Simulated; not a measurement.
# EuN, PBE: a self-consistent calculation at fixed positions

Program: an electronic-structure code (development build), plane waves with its own PAW datasets. The cell is strained, with displaced atoms. It was generated, and needn't be a real material.

## Input

Lengths are in Å, energies in eV and positions fractional. Keys for the starting density, mixing and convergence are left out.

```yaml
crystal:
  lattice:
    - [0.033977, 2.496421, 2.468649]
    - [2.525667, 0.043906, 2.458719]
    - [2.516376, 2.4772, 0.053197]
  atoms:
    - { symbol: Eu, position: [0.010835, 0.049981, 0.934727] }
    - { symbol: "N", position: [0.490762, 0.503365, 0.492037] }
kpoints:
  mp_grid: { grid: [6, 6, 6], shift: [0.0, 0.5, 0.5] }
magnetization:
  spin_polarized: false
scf:
  occupations: { method: fermi_dirac }
  lower_state_search: "off"
hamiltonian:
  pseudopotentials: { kind: paw }
  xc: pbe
basis:
  ecutwfc: 420
```

## Result

- Free energy: -9146.6519 eV per cell, -4573.3260 eV per atom (its zero depends on the PAW datasets)
- Energy extrapolated to zero smearing: -9146.3027 eV per cell
- Valence electrons: 22
- k-points at the start of the run: 108
- Spin: not polarised

Electrons near each atom are the smooth valence density's integral over a sphere (radii in Å: Eu 1.40, N 1.02). The spheres may overlap, only waves up to 11 Å⁻¹ are summed, and the values aren't ionic charges.

| Atom | Electrons |
|---|---|
| Eu 1 | 14.92 |
| N 2 | 4.79 |

Long-wave Fourier components of the smooth valence density, as its integral over the cell times exp(-iG·r), in electrons:

| h k l | d, Å | Re | Im |
|---|---|---|---|
| 1 1 1 | 2.901 | 5.93 | -0.04 |
| 1 0 0 | 2.849 | 5.80 | -0.82 |
| 0 1 0 | 2.832 | 5.34 | -2.75 |
| 0 0 1 | 2.818 | 5.01 | 3.45 |
| 0 1 1 | 2.504 | 10.8 | 0.84 |
| 1 0 1 | 2.464 | 10.2 | 2.91 |
| 1 1 0 | 2.436 | 9.96 | -2.74 |
| 1 1 2 | 1.765 | 5.71 | 2.16 |
| 1 2 1 | 1.761 | 5.94 | -1.18 |
| 2 1 1 | 1.755 | 6.05 | 0.04 |
| 1 -1 0 | 1.748 | 5.88 | 1.21 |
| 1 0 -1 | 1.731 | 5.40 | -2.01 |
| 0 1 -1 | 1.711 | 4.66 | -2.94 |
| 1 2 2 | 1.519 | 2.21 | 0.29 |

This state isn't known to be the ground state.
